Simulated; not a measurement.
# O12Sm4, a composed functional: a self-consistent calculation at fixed positions

Program: an electronic-structure code (development build), plane waves with its own PAW datasets. The cell is a known structure type with other elements put in, at an estimated volume. It was generated, and needn't be a real material.

## Input

Lengths are in Å, energies in eV and positions fractional. Keys for the starting density, mixing and convergence are left out.

```yaml
crystal:
  lattice:
    - [6.293242, 0.0, 0.0]
    - [0.0, 6.657111, 0.0]
    - [0.0, 0.0, 4.158102]
  atoms:
    - { symbol: O, position: [0.0205, 0.25, 0.923] }
    - { symbol: O, position: [0.4795, 0.75, 0.423] }
    - { symbol: O, position: [0.5205, 0.25, 0.577] }
    - { symbol: O, position: [0.9795, 0.75, 0.077] }
    - { symbol: Sm, position: [0.36608, 0.25, 0.06192] }
    - { symbol: Sm, position: [0.13392, 0.75, 0.56192] }
    - { symbol: Sm, position: [0.86608, 0.25, 0.43808] }
    - { symbol: Sm, position: [0.63392, 0.75, 0.93808] }
    - { symbol: O, position: [0.165, 0.066, 0.3906] }
    - { symbol: O, position: [0.335, 0.934, 0.8906] }
    - { symbol: O, position: [0.665, 0.434, 0.1094] }
    - { symbol: O, position: [0.835, 0.566, 0.6094] }
    - { symbol: O, position: [0.835, 0.934, 0.6094] }
    - { symbol: O, position: [0.665, 0.066, 0.1094] }
    - { symbol: O, position: [0.335, 0.566, 0.8906] }
    - { symbol: O, position: [0.165, 0.434, 0.3906] }
kpoints:
  mp_grid: { grid: [3, 3, 4], shift: [0.5, 0.5, 0.0] }
magnetization:
  spin_polarized: false
scf:
  occupations: { method: gaussian, width: 0.0719 }
hamiltonian:
  pseudopotentials: { kind: paw }
  xc: { exchange: r2scan, correlation: pbesol }
basis:
  ecutwfc: 500
```

## Result

- Free energy: -39886.9077 eV per cell, -2492.9317 eV per atom (its zero depends on the PAW datasets)
- Energy extrapolated to zero smearing: -39886.8632 eV per cell
- Valence electrons: 136
- k-points at the start of the run: 19 (the crystal's symmetry wasn't imposed)
- Spin: not polarised

Electrons near each atom are the smooth valence density's integral over a sphere (radii in Å: O 0.95, Sm 1.40). The spheres may overlap, only waves up to 11 Å⁻¹ are summed, and the values aren't ionic charges.

| Atom | Electrons |
|---|---|
| O 1 | 5.55 |
| O 2 | 5.56 |
| O 3 | 5.56 |
| O 4 | 5.55 |
| Sm 5 | 13.97 |
| Sm 6 | 13.97 |
| Sm 7 | 13.97 |
| Sm 8 | 13.97 |
| O 9 | 5.57 |
| O 10 | 5.57 |
| O 11 | 5.57 |
| O 12 | 5.57 |
| O 13 | 5.57 |
| O 14 | 5.57 |
| O 15 | 5.57 |
| O 16 | 5.57 |

Long-wave Fourier components of the smooth valence density, as its integral over the cell times exp(-iG·r), in electrons:

| h k l | d, Å | Re | Im |
|---|---|---|---|
| 1 1 0 | 4.573 | 0.00 | 0.02 |
| 1 -1 0 | 4.573 | 0.00 | 0.02 |
| 0 1 1 | 3.527 | -15.8 | 0.00 |
| 0 1 -1 | 3.527 | 15.8 | 0.00 |
| 1 0 1 | 3.469 | -22.1 | 0.00 |
| 1 0 -1 | 3.469 | -22.1 | 0.00 |
| 0 2 0 | 3.329 | -31.0 | 0.00 |
| 2 0 0 | 3.147 | -3.78 | 0.00 |
| 1 1 1 | 3.076 | -16.5 | 0.01 |
| 1 1 -1 | 3.076 | -16.5 | 0.00 |
| 1 -1 1 | 3.076 | 16.5 | 0.01 |
| 1 -1 -1 | 3.076 | 16.5 | 0.00 |
| 2 1 0 | 2.845 | 15.7 | 0.00 |
| 2 -1 0 | 2.845 | -15.7 | 0.00 |

This state isn't known to be the ground state.
